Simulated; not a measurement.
# O6F2K6C2, a composed functional: a self-consistent calculation at fixed positions

Program: an electronic-structure code (development build), plane waves with its own PAW datasets. The cell is strained, with displaced atoms. It was generated, and needn't be a real material.

## Input

Lengths are in Å, energies in eV and positions fractional. Keys for the starting density, mixing and convergence are left out.

```yaml
crystal:
  lattice:
    - [3.783732, 2.173431, 5.546896]
    - [-3.761786, 2.177355, 5.530461]
    - [0.014371, -4.349784, 5.538286]
  atoms:
    - { symbol: O, position: [0.930308, 0.747623, 0.570127] }
    - { symbol: O, position: [0.574225, 0.915393, 0.764773] }
    - { symbol: O, position: [0.75848, 0.575382, 0.91688] }
    - { symbol: O, position: [0.06685, 0.235177, 0.431419] }
    - { symbol: O, position: [0.426993, 0.074585, 0.237307] }
    - { symbol: O, position: [0.265247, 0.421719, 0.060886] }
    - { symbol: F, position: [0.995926, 0.989434, 0.005093] }
    - { symbol: F, position: [0.494983, 0.503494, 0.503981] }
    - { symbol: K, position: [0.314368, 0.745231, 0.176018] }
    - { symbol: K, position: [0.174719, 0.325795, 0.767852] }
    - { symbol: K, position: [0.744003, 0.182348, 0.308231] }
    - { symbol: K, position: [0.679627, 0.255168, 0.828743] }
    - { symbol: K, position: [0.821182, 0.68832, 0.246578] }
    - { symbol: K, position: [0.266563, 0.817795, 0.673567] }
    - { symbol: C, position: [0.746882, 0.738757, 0.75738] }
    - { symbol: C, position: [0.234059, 0.253027, 0.258665] }
kpoints:
  mp_grid: { grid: [3, 3, 3], shift: [0.5, 0.5, 0.5] }
magnetization:
  spin_polarized: false
scf:
  occupations: { method: fermi_dirac }
  lower_state_search: "off"
hamiltonian:
  pseudopotentials: { kind: paw }
  xc: { exchange: r2scan, correlation: pbesol }
basis:
  ecutwfc: 500
```

## Result

- Free energy: -14833.7370 eV per cell, -927.1086 eV per atom (its zero depends on the PAW datasets)
- Energy extrapolated to zero smearing: -14833.7370 eV per cell
- Valence electrons: 112
- k-points at the start of the run: 14
- Spin: not polarised

Electrons near each atom are the smooth valence density's integral over a sphere (radii in Å: O 0.95, F 0.96, K 1.40, C 1.06). The spheres may overlap, only waves up to 11 Å⁻¹ are summed, and the values aren't ionic charges.

| Atom | Electrons |
|---|---|
| O 1 | 5.83 |
| O 2 | 5.93 |
| O 3 | 6.09 |
| O 4 | 5.95 |
| O 5 | 5.82 |
| O 6 | 5.83 |
| F 7 | 6.75 |
| F 8 | 6.74 |
| K 9 | 7.86 |
| K 10 | 7.85 |
| K 11 | 7.85 |
| K 12 | 7.86 |
| K 13 | 7.85 |
| K 14 | 7.86 |
| C 15 | 5.76 |
| C 16 | 5.19 |

Long-wave Fourier components of the smooth valence density, as the integral over the cell of the density times exp(-iG·r), in electrons:

| h k l | d, Å | Re | Im |
|---|---|---|---|
| 1 0 0 | 6.085 | -0.43 | 0.11 |
| 0 1 0 | 6.074 | -0.44 | 1.20 |
| 0 0 1 | 6.073 | 2.61 | 0.22 |
| 1 1 1 | 5.538 | 0.62 | 0.52 |
| 1 0 1 | 5.146 | -2.66 | -0.19 |
| 1 1 0 | 5.132 | -1.75 | 0.28 |
| 0 1 1 | 5.124 | -2.85 | -3.38 |
| 1 -1 0 | 3.773 | 6.07 | 0.34 |
| 0 1 -1 | 3.770 | 6.41 | 1.11 |
| 1 0 -1 | 3.767 | 4.87 | 1.04 |
| 2 1 1 | 3.511 | 25.4 | 0.98 |
| 1 1 2 | 3.504 | 26.4 | -1.54 |
| 1 2 1 | 3.500 | 26.8 | 3.24 |
| 1 -1 1 | 3.208 | -1.11 | -0.22 |

This state isn't known to be the ground state.
